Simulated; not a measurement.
# Mo2Co5Ru, a composed functional: a self-consistent calculation at fixed positions

Program: an electronic-structure code (development build), plane waves with its own PAW datasets. The cell is a crystal's, with a point defect. It was generated, and needn't be a real material.

## Input

Lengths are in Å, energies in eV and positions fractional. Keys for the starting density, mixing and convergence are left out.

```yaml
crystal:
  lattice:
    - [5.29068, 0.044186, 0.006179]
    - [-2.607074, 4.615609, -0.003116]
    - [0.004959, -2.5e-05, 4.291587]
  atoms:
    - { symbol: Mo, position: [0.327886, 0.665357, 0.259448] }
    - { symbol: Mo, position: [0.659955, 0.330986, 0.761598] }
    - { symbol: Co, position: [0.858161, 0.690228, 0.25815] }
    - { symbol: Ru, position: [0.154197, 0.830131, 0.765896] }
    - { symbol: Co, position: [0.334575, 0.156475, 0.232014] }
    - { symbol: Co, position: [0.171805, 0.337436, 0.741476] }
    - { symbol: Co, position: [0.842951, 0.162233, 0.248526] }
    - { symbol: Co, position: [0.67624, 0.817381, 0.745539] }
kpoints:
  mp_grid: { grid: [2, 2, 3], shift: [0, 0, 0] }
magnetization:
  spin_polarized: false
scf:
  occupations: { method: fermi_dirac }
hamiltonian:
  pseudopotentials: { kind: paw }
  xc:
    exchange: pbe
    correlation: pbe
    exx: { coeff: 0.184, omega: 0.263 }
basis:
  ecutwfc: 420
```

## Result

The hybrid ran on the mesh above. Its free energy and density were then corrected to a 4×4×4 mesh, by adding the change that a PBE run showed between the two meshes.

- Free energy: -41413.6884 eV per cell, -5176.7111 eV per atom (its zero depends on the PAW datasets)
- Valence electrons: 129
- k-points at the start of the run: 8
- Spin: not polarised

Electrons near each atom are the smooth valence density's integral over a sphere (radii in Å: Mo 1.40, Co 1.39, Ru 1.40). The spheres may overlap, only waves up to 11 Å⁻¹ are summed, and the values aren't ionic charges.

| Atom | Electrons |
|---|---|
| Mo 1 | 12.64 |
| Mo 2 | 12.60 |
| Co 3 | 16.96 |
| Ru 4 | 15.44 |
| Co 5 | 16.96 |
| Co 6 | 16.92 |
| Co 7 | 16.76 |
| Co 8 | 16.93 |

Long-wave Fourier components of the smooth valence density, as its integral over the cell times exp(-iG·r), in electrons:

| h k l | d, Å | Re | Im |
|---|---|---|---|
| 0 1 0 | 4.637 | 4.50 | 0.77 |
| 1 0 0 | 4.628 | 6.91 | 0.37 |
| 1 -1 0 | 4.563 | 8.10 | -0.16 |
| 0 0 1 | 4.292 | 1.22 | -2.20 |
| 1 0 1 | 3.150 | 3.25 | -4.60 |
| 0 1 -1 | 3.150 | 7.16 | 3.91 |
| 0 1 1 | 3.150 | -3.61 | -7.37 |
| 1 0 -1 | 3.144 | -4.81 | 2.00 |
| 1 -1 1 | 3.129 | -10.3 | 0.76 |
| 1 -1 -1 | 3.123 | 8.73 | -7.43 |
| 1 1 0 | 2.689 | -13.0 | 4.25 |
| 1 -2 0 | 2.650 | -7.36 | -5.24 |
| 2 -1 0 | 2.645 | -6.72 | 2.63 |
| 0 2 0 | 2.319 | -38.2 | -3.32 |

This state isn't known to be the ground state.
